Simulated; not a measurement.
# Ti2O2Br2Cl, r2SCAN +U: a self-consistent calculation at fixed positions

Program: an electronic-structure code (development build), plane waves with its own PAW datasets. The cell is a crystal's, with a point defect. It was generated, and needn't be a real material.

## Input

Lengths are in Å, energies in eV and positions fractional. Keys for the starting density, mixing and convergence are left out.

```yaml
crystal:
  lattice:
    - [3.939031, 0.043014, -0.062778]
    - [0.039607, 3.691463, 0.045596]
    - [-0.141387, 0.111526, 9.175787]
  atoms:
    - { symbol: Ti, position: [0.235823, 0.773377, 0.124292], spin: 1.0 }
    - { symbol: Ti, position: [0.716005, 0.240357, 0.902483], spin: 1.0 }
    - { symbol: O, position: [0.221345, 0.261476, 0.939753] }
    - { symbol: O, position: [0.771832, 0.734967, 0.064946] }
    - { symbol: Br, position: [0.284296, 0.21816, 0.349402] }
    - { symbol: Br, position: [0.806063, 0.790996, 0.674525] }
    - { symbol: Cl, position: [0.760452, 0.7731, 0.401469] }
kpoints:
  mp_grid: { grid: [5, 5, 2], shift: [0.5, 0.0, 0.5] }
magnetization:
  spin_polarized: true
scf:
  occupations: { method: gaussian, width: 0.0259 }
hamiltonian:
  pseudopotentials: { kind: paw }
  xc: r2scan
  hubbard:
    projectors: all-electron-ortho-atomic
    sites: [{ species: Ti, l: d, u: 4.21, j: 0.69 }]
total_charge: 2
basis:
  ecutwfc: 500
```

## Result

- Free energy: -12828.4897 eV per cell, -1832.6414 eV per atom (its zero depends on the PAW datasets)
- Energy extrapolated to zero smearing: -12828.4893 eV per cell
- Valence electrons: 55
- k-points at the start of the run: 25
- Spin: collinear
- Total spin moment of the cell: about 0.9 μB

Electrons near each atom are the smooth valence density's integral over a sphere (radii in Å: Ti 1.40, O 0.95, Br 1.40, Cl 1.28). The spheres may overlap, only waves up to 11 Å⁻¹ are summed, and the values aren't ionic charges. The spin moments are the program's own, from other spheres that don't overlap.

| Atom | Electrons | Spin moment, μB |
|---|---|---|
| Ti 1 | 10.55 | 0.69 |
| Ti 2 | 10.44 | 0.43 |
| O 3 | 5.65 | -0.04 |
| O 4 | 5.67 | -0.10 |
| Br 5 | 5.88 | 0.02 |
| Br 6 | 5.83 | -0.34 |
| Cl 7 | 5.97 | -0.11 |

Long-wave Fourier components of the smooth valence density, as its integral over the cell times exp(-iG·r), in electrons:

| h k l | d, Å | Re | Im |
|---|---|---|---|
| 0 0 1 | 9.170 | 15.8 | -4.73 |
| 0 0 2 | 4.585 | 8.06 | 4.48 |
| 1 0 0 | 3.937 | 1.49 | 4.03 |
| 0 1 0 | 3.690 | 3.19 | 4.24 |
| 1 0 -1 | 3.660 | 10.2 | -2.46 |
| 1 0 1 | 3.577 | -9.42 | -2.03 |
| 0 1 1 | 3.453 | 9.32 | -4.23 |
| 0 1 -1 | 3.394 | -10.9 | -3.04 |
| 0 0 3 | 3.057 | 3.29 | -3.00 |
| 1 0 -2 | 3.035 | 6.01 | 5.56 |
| 1 0 2 | 2.941 | -5.57 | -0.46 |
| 0 1 2 | 2.910 | 20.1 | -2.29 |
| 0 1 -2 | 2.840 | -21.2 | -1.97 |
| 1 1 0 | 2.723 | -2.47 | 3.01 |

This state isn't known to be the ground state.
